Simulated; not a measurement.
# As2Te2Sm2, PBE: a self-consistent calculation at fixed positions

Program: an electronic-structure code (development build), plane waves with its own PAW datasets. The cell is a known structure type with other elements put in, then strained and with its atoms displaced. It was generated, and needn't be a real material.

## Input

Lengths are in Å, energies in eV and positions fractional. Keys for the starting density, mixing and convergence are left out.

```yaml
crystal:
  lattice:
    - [4.256392, 0.084133, 0.019036]
    - [0.084133, 4.281794, 0.006181]
    - [0.040036, 0.012999, 9.251742]
  atoms:
    - { symbol: As, position: [0.997442, 0.013817, 0.000169] }
    - { symbol: As, position: [0.503588, 0.487788, 0.979652] }
    - { symbol: Te, position: [0.524166, 0.982425, 0.651012] }
    - { symbol: Te, position: [0.054377, 0.540507, 0.353105] }
    - { symbol: Sm, position: [0.460666, 0.02019, 0.245436] }
    - { symbol: Sm, position: [0.027162, 0.499577, 0.748921] }
kpoints:
  mp_grid: { grid: [4, 4, 2], shift: [0.0, 0.0, 0.0] }
magnetization:
  spin_polarized: false
scf:
  occupations: { method: fermi_dirac }
  lower_state_search: "off"
hamiltonian:
  pseudopotentials: { kind: paw }
  xc: pbe
basis:
  ecutwfc: 420
```

## Result

- Free energy: -40158.4535 eV per cell, -6693.0756 eV per atom (its zero depends on the PAW datasets)
- Energy extrapolated to zero smearing: -40157.6785 eV per cell
- Valence electrons: 94
- k-points at the start of the run: 20
- Spin: not polarised

Electrons near each atom are the smooth valence density's integral over a sphere (radii in Å: As 1.40, Te 1.40, Sm 1.40). The spheres may overlap, only waves up to 11 Å⁻¹ are summed, and the values aren't ionic charges.

| Atom | Electrons |
|---|---|
| As 1 | 13.84 |
| As 2 | 13.85 |
| Te 3 | 14.16 |
| Te 4 | 14.19 |
| Sm 5 | 13.69 |
| Sm 6 | 13.69 |

Long-wave Fourier components of the smooth valence density, as its integral over the cell times exp(-iG·r), in electrons:

| h k l | d, Å | Re | Im |
|---|---|---|---|
| 0 0 1 | 9.251 | 11.0 | 2.04 |
| 0 0 2 | 4.626 | -6.71 | 2.47 |
| 0 1 0 | 4.279 | 0.19 | 0.93 |
| 1 0 0 | 4.254 | -0.34 | -6.49 |
| 0 1 1 | 3.888 | 0.57 | -9.07 |
| 0 1 -1 | 3.880 | 0.44 | 0.26 |
| 1 0 1 | 3.878 | -5.50 | 3.25 |
| 1 0 -1 | 3.852 | 5.13 | 0.12 |
| 0 1 2 | 3.145 | -1.36 | -23.0 |
| 1 0 2 | 3.145 | 5.17 | 20.5 |
| 0 1 -2 | 3.137 | 1.10 | 19.9 |
| 1 0 -2 | 3.118 | -3.59 | -11.2 |
| 0 0 3 | 3.084 | 37.0 | 3.01 |
| 1 1 0 | 3.078 | -14.6 | 6.02 |

This state isn't known to be the ground state.
